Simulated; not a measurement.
# Br4Ni2, PBEsol: a self-consistent calculation at fixed positions

Program: an electronic-structure code (development build), plane waves with its own PAW datasets. The cell is a known structure type with other elements put in, at an estimated volume. It was generated, and needn't be a real material.

## Input

Lengths are in Å, energies in eV and positions fractional. Keys for the starting density, mixing and convergence are left out.

```yaml
crystal:
  lattice:
    - [1.78966535, 3.09979428, 0.0]
    - [-1.78966435, 3.09979428, 6.40314342]
    - [3.57932971, 0.0, 6.40314342]
  atoms:
    - { symbol: Br, position: [0.375, 0.2917, 0.9583] }
    - { symbol: Br, position: [0.875, 0.7917, 0.4583] }
    - { symbol: Br, position: [0.125, 0.2083, 0.5417] }
    - { symbol: Br, position: [0.625, 0.7083, 0.0417] }
    - { symbol: Ni, position: [0.0, 0.0, 0.0], spin: 2.0 }
    - { symbol: Ni, position: [0.5, 0.5, 0.5], spin: 2.0 }
kpoints:
  mp_grid: { grid: [5, 3, 3], shift: [0.0, 0.0, 0.0] }
magnetization:
  spin_polarized: true
scf:
  occupations: { method: fermi_dirac, width: 0.132 }
hamiltonian:
  pseudopotentials: { kind: paw }
  xc: pbesol
basis:
  ecutwfc: 420
```

## Result

- Free energy: -22557.3808 eV per cell, -3759.5635 eV per atom (its zero depends on the PAW datasets)
- Energy extrapolated to zero smearing: -22557.3372 eV per cell
- Valence electrons: 64
- k-points at the start of the run: 23
- Spin: collinear
- Total spin moment of the cell: about 3.9 μB

Electrons near each atom are the smooth valence density's integral over a sphere (radii in Å: Br 1.40, Ni 1.38). The spheres may overlap, only waves up to 11 Å⁻¹ are summed, and the values aren't ionic charges. The spin moments are the program's own, from other spheres that don't overlap.

| Atom | Electrons | Spin moment, μB |
|---|---|---|
| Br 1 | 6.03 | 0.22 |
| Br 2 | 6.03 | 0.22 |
| Br 3 | 6.03 | 0.22 |
| Br 4 | 6.03 | 0.22 |
| Ni 5 | 17.16 | 1.38 |
| Ni 6 | 17.16 | 1.38 |

Long-wave Fourier components of the smooth valence density, as the integral over the cell of the density times exp(-iG·r), in electrons:

| h k l | d, Å | Re | Im |
|---|---|---|---|
| 0 1 1 | 6.403 | 33.4 | 0.00 |
| 0 2 2 | 3.202 | 15.1 | 0.00 |
| 1 0 1 | 3.100 | 21.4 | 0.00 |
| 1 1 0 | 3.100 | 21.4 | 0.00 |
| 0 1 -1 | 3.100 | 21.4 | 0.00 |
| 1 0 -1 | 2.790 | 17.6 | 0.00 |
| 1 1 2 | 2.790 | 17.6 | 0.00 |
| 1 2 1 | 2.790 | 34.4 | 0.00 |
| 1 -1 0 | 2.790 | 34.4 | 0.00 |
| 0 0 2 | 2.790 | 34.4 | 0.00 |
| 0 2 0 | 2.790 | 17.6 | 0.00 |
| 1 2 3 | 2.227 | 25.2 | 0.00 |
| 1 -1 -2 | 2.227 | 25.2 | 0.00 |
| 1 3 2 | 2.227 | 25.2 | 0.00 |

This state isn't known to be the ground state.
